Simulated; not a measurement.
# C2, a composed functional: a self-consistent calculation at fixed positions

Program: an electronic-structure code (development build), plane waves with its own PAW datasets. The cell is a crystal's, with a point defect. It was generated, and needn't be a real material.

## Input

Lengths are in Å, energies in eV and positions fractional. Keys for the starting density, mixing and convergence are left out.

```yaml
crystal:
  lattice:
    - [-0.000867, 3.965669, -0.024976]
    - [4.019227, -0.000867, -0.031904]
    - [2.035843, 2.003274, -3.412428]
  atoms:
    - { symbol: C, position: [0.389603, 0.405081, 0.194498] }
    - { symbol: C, position: [0.590448, 0.616032, 0.801845] }
kpoints:
  mp_grid: { grid: [5, 5, 5], shift: [0.5, 0.0, 0.5] }
magnetization:
  spin_polarized: false
scf:
  occupations: { method: fermi_dirac, width: 0.1471 }
  lower_state_search: "off"
hamiltonian:
  pseudopotentials: { kind: paw }
  xc: { exchange: r2scan, correlation: pbesol }
basis:
  ecutwfc: 500
```

## Result

- Free energy: -495.5205 eV per cell, -247.7603 eV per atom (its zero depends on the PAW datasets)
- Energy extrapolated to zero smearing: -495.3646 eV per cell
- Valence electrons: 8
- k-points at the start of the run: 63
- Spin: not polarised

Electrons near each atom are the smooth valence density's integral over a sphere (radii in Å: C 1.06). The spheres may overlap, only waves up to 11 Å⁻¹ are summed, and the values aren't ionic charges.

| Atom | Electrons |
|---|---|
| C 1 | 3.65 |
| C 2 | 3.65 |

Long-wave Fourier components of the smooth valence density, as its integral over the cell times exp(-iG·r), in electrons:

| h k l | d, Å | Re | Im |
|---|---|---|---|
| 0 1 1 | 3.480 | -4.22 | 0.23 |
| 1 0 1 | 3.440 | -4.09 | -0.30 |
| 0 1 0 | 3.432 | -3.91 | 0.26 |
| 1 0 0 | 3.403 | -3.98 | -0.25 |
| 0 0 1 | 3.384 | 1.73 | 0.02 |
| 1 -1 0 | 2.824 | 3.99 | 0.52 |
| 1 1 1 | 2.822 | 4.02 | 0.03 |
| 1 1 2 | 2.189 | 1.11 | 0.02 |
| 1 -1 -1 | 2.170 | 1.02 | 0.12 |
| 1 -1 1 | 2.166 | 0.88 | 0.12 |
| 1 1 0 | 2.146 | 0.81 | 0.00 |
| 0 2 1 | 2.009 | 2.24 | -0.27 |
| 2 0 1 | 1.983 | 2.19 | 0.30 |
| 0 1 2 | 1.980 | 0.30 | -0.01 |

This state isn't known to be the ground state.
